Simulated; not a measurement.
# PtCoF6, r2SCAN +U: a self-consistent calculation at fixed positions

Program: an electronic-structure code (development build), plane waves with its own PAW datasets. The cell is strained, with displaced atoms. It was generated, and needn't be a real material.

## Input

Lengths are in Å, energies in eV and positions fractional. Keys for the starting density, mixing and convergence are left out.

```yaml
crystal:
  lattice:
    - [4.902697, 0.229789, 0.057395]
    - [-2.252346, 4.130886, -0.104246]
    - [-0.079827, -2.910832, 4.91847]
  atoms:
    - { symbol: Pt, position: [0.008123, 0.012163, 0.997476] }
    - { symbol: Co, position: [0.496997, 0.011721, 0.490291] }
    - { symbol: F, position: [0.240808, 0.873551, 0.709838] }
    - { symbol: F, position: [0.898441, 0.204333, 0.801418] }
    - { symbol: F, position: [0.59095, 0.497401, 0.747282] }
    - { symbol: F, position: [0.785232, 0.096107, 0.242932] }
    - { symbol: F, position: [0.157579, 0.940508, 0.250736] }
    - { symbol: F, position: [0.395607, 0.449555, 0.21715] }
kpoints:
  mp_grid: { grid: [4, 5, 4], shift: [0.0, 0.0, 0.5] }
magnetization:
  spin_polarized: true
scf:
  occupations: { method: fermi_dirac }
hamiltonian:
  pseudopotentials: { kind: paw }
  xc: r2scan
  hubbard:
    projectors: all-electron-ortho-atomic
    sites: [{ species: Co, l: d, u_eff: 3.32 }]
basis:
  ecutwfc: 500
```

## Result

- Free energy: -22522.1920 eV per cell, -2815.2740 eV per atom (its zero depends on the PAW datasets)
- Energy extrapolated to zero smearing: -22522.1920 eV per cell
- Valence electrons: 77
- k-points at the start of the run: 40
- Spin: collinear
- Total spin moment of the cell: about 3.0 μB

Electrons near each atom are the smooth valence density's integral over a sphere (radii in Å: Pt 1.40, Co 1.39, F 0.96). The spheres may overlap, only waves up to 11 Å⁻¹ are summed, and the values aren't ionic charges. The spin moments are the program's own, from other spheres that don't overlap.

| Atom | Electrons | Spin moment, μB |
|---|---|---|
| Pt 1 | 17.83 | 0.03 |
| Co 2 | 16.53 | 2.56 |
| F 3 | 6.75 | 0.03 |
| F 4 | 6.76 | 0.02 |
| F 5 | 6.73 | 0.03 |
| F 6 | 6.84 | 0.01 |
| F 7 | 6.86 | 0.02 |
| F 8 | 6.77 | 0.02 |

Eigenvalues of the Hubbard occupation matrices (spin up; spin down):

- Co 2 3d: 0.98 0.99 1.00 1.00 1.00; 0.03 0.07 0.09 0.99 1.00

Long-wave Fourier components of the smooth valence density, as the integral over the cell of the density times exp(-iG·r), in electrons:

| h k l | d, Å | Re | Im |
|---|---|---|---|
| 0 0 1 | 4.865 | 1.54 | -0.94 |
| 1 0 0 | 4.230 | -0.76 | -3.03 |
| 0 1 -1 | 4.102 | -0.52 | 2.54 |
| 1 -1 0 | 3.881 | 2.61 | -1.43 |
| 1 0 -1 | 3.771 | 30.1 | 0.85 |
| 1 -1 1 | 3.612 | 30.4 | 0.82 |
| 0 1 0 | 3.604 | 29.9 | -6.50 |
| 1 0 1 | 2.818 | 19.3 | 2.37 |
| 0 1 -2 | 2.813 | 13.9 | -1.00 |
| 1 -1 -1 | 2.666 | 18.8 | 8.13 |
| 1 1 -1 | 2.548 | 8.17 | -2.87 |
| 2 -1 0 | 2.443 | -0.75 | 2.88 |
| 0 0 2 | 2.432 | -7.13 | -0.31 |
| 1 0 -2 | 2.430 | 2.69 | -1.99 |

This state isn't known to be the ground state.
